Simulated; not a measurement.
# Lu2S3Rb2, r2SCAN: a self-consistent calculation at fixed positions

Program: an electronic-structure code (development build), plane waves with its own PAW datasets. The cell is a crystal's, with a point defect. It was generated, and needn't be a real material.

## Input

Lengths are in Å, energies in eV and positions fractional. Keys for the starting density, mixing and convergence are left out.

```yaml
crystal:
  lattice:
    - [5.874593, 3.392125, -0.044997]
    - [-2.019024, 3.497479, -0.045403]
    - [0.0308, -2.413872, 7.508623]
  atoms:
    - { symbol: Lu, position: [0.245046, 0.736797, 0.490688] }
    - { symbol: Lu, position: [0.759701, 0.281051, 0.511365] }
    - { symbol: S, position: [0.622746, 0.864159, 0.674968] }
    - { symbol: S, position: [0.398452, 0.179425, 0.323012] }
    - { symbol: S, position: [0.861714, 0.615405, 0.299402] }
    - { symbol: Rb, position: [0.004496, 0.026103, 0.988043] }
    - { symbol: Rb, position: [0.491712, 0.482727, 0.985678] }
kpoints:
  mp_grid: { grid: [3, 5, 3], shift: [0.5, 0.5, 0.5] }
magnetization:
  spin_polarized: false
scf:
  occupations: { method: cold, width: 0.0164 }
  lower_state_search: "off"
hamiltonian:
  pseudopotentials: { kind: paw }
  xc: r2scan
basis:
  ecutwfc: 500
```

## Result

- Free energy: -38772.0677 eV per cell, -5538.8668 eV per atom (its zero depends on the PAW datasets)
- Energy extrapolated to zero smearing: -38772.0677 eV per cell
- Valence electrons: 86
- k-points at the start of the run: 23
- Spin: not polarised

Electrons near each atom are the smooth valence density's integral over a sphere (radii in Å: Lu 1.40, S 1.32, Rb 1.40). The spheres may overlap, only waves up to 11 Å⁻¹ are summed, and the values aren't ionic charges.

| Atom | Electrons |
|---|---|
| Lu 1 | 22.74 |
| Lu 2 | 22.85 |
| S 3 | 5.49 |
| S 4 | 5.46 |
| S 5 | 5.42 |
| Rb 6 | 7.49 |
| Rb 7 | 7.49 |

Long-wave Fourier components of the smooth valence density, as its integral over the cell times exp(-iG·r), in electrons:

| h k l | d, Å | Re | Im |
|---|---|---|---|
| 0 0 1 | 7.476 | -37.4 | -3.50 |
| 1 0 0 | 6.694 | -2.35 | 3.83 |
| 1 0 -1 | 5.446 | 4.98 | 0.69 |
| 1 0 1 | 4.628 | -4.22 | -3.93 |
| 0 1 -1 | 3.921 | 5.01 | -5.50 |
| 0 1 0 | 3.876 | -4.22 | 0.61 |
| 0 0 2 | 3.738 | 40.7 | 3.17 |
| 1 0 -2 | 3.516 | -3.90 | -3.39 |
| 1 1 -1 | 3.442 | -24.1 | -1.69 |
| 1 -1 0 | 3.422 | -25.9 | -4.21 |
| 2 0 0 | 3.347 | -26.1 | 4.13 |
| 1 -1 1 | 3.327 | 36.3 | 2.80 |
| 1 1 0 | 3.290 | 35.4 | -1.92 |
| 2 0 -1 | 3.258 | 36.2 | -1.90 |

This state isn't known to be the ground state.
